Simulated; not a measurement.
# MgVF5, r2SCAN: a self-consistent calculation at fixed positions

Program: an electronic-structure code (development build), plane waves with its own PAW datasets. The cell is a known structure type with other elements put in, at an estimated volume. It was generated, and needn't be a real material.

## Input

Lengths are in Å, energies in eV and positions fractional. Keys for the starting density, mixing and convergence are left out.

```yaml
crystal:
  lattice:
    - [0.0, 0.0, 3.58391399]
    - [3.67596527, -3.09685434, 1.79195699]
    - [3.67596527, 3.09685434, -1.79195699]
  atoms:
    - { symbol: Mg, position: [0.0, 0.0, 0.0] }
    - { symbol: V, position: [0.0, 0.5, 0.5] }
    - { symbol: F, position: [0.0, 0.74, 0.74] }
    - { symbol: F, position: [0.0, 0.26, 0.26] }
    - { symbol: F, position: [0.5, 0.5, 0.5] }
    - { symbol: F, position: [0.71, 0.79, 0.21] }
    - { symbol: F, position: [0.29, 0.21, 0.79] }
kpoints:
  mp_grid: { grid: [6, 4, 4], shift: [0.5, 0.0, 0.0] }
magnetization:
  spin_polarized: false
scf:
  occupations: { method: fermi_dirac }
  lower_state_search: "off"
hamiltonian:
  pseudopotentials: { kind: paw }
  xc: r2scan
basis:
  ecutwfc: 500
```

## Result

- Free energy: -8899.3182 eV per cell, -1271.3312 eV per atom (its zero depends on the PAW datasets)
- Energy extrapolated to zero smearing: -8899.2251 eV per cell
- Valence electrons: 58
- k-points at the start of the run: 30
- Spin: not polarised

Electrons near each atom are the smooth valence density's integral over a sphere (radii in Å: Mg 1.40, V 1.40, F 0.96). The spheres may overlap, only waves up to 11 Å⁻¹ are summed, and the values aren't ionic charges.

| Atom | Electrons |
|---|---|
| Mg 1 | 9.36 |
| V 2 | 15.01 |
| F 3 | 6.85 |
| F 4 | 6.85 |
| F 5 | 6.90 |
| F 6 | 6.83 |
| F 7 | 6.83 |

Long-wave Fourier components of the smooth valence density, as its integral over the cell times exp(-iG·r), in electrons:

| h k l | d, Å | Re | Im |
|---|---|---|---|
| 0 0 1 | 4.737 | -6.21 | 0.00 |
| 0 1 0 | 4.737 | -6.21 | 0.00 |
| 0 1 1 | 3.676 | 22.8 | 0.00 |
| 1 0 -1 | 3.221 | -7.88 | 0.00 |
| 1 1 0 | 3.221 | -7.88 | 0.00 |
| 1 0 0 | 3.102 | 18.4 | 0.00 |
| 1 1 -1 | 3.102 | 18.4 | 0.00 |
| 0 1 -1 | 3.097 | 22.6 | 0.00 |
| 1 0 -2 | 2.371 | -3.23 | 0.00 |
| 1 1 1 | 2.371 | -3.23 | 0.00 |
| 1 -1 -1 | 2.371 | -3.23 | 0.00 |
| 1 2 0 | 2.371 | -3.23 | 0.00 |
| 0 0 2 | 2.368 | 0.32 | 0.00 |
| 0 2 0 | 2.368 | 0.32 | 0.00 |

This state isn't known to be the ground state.
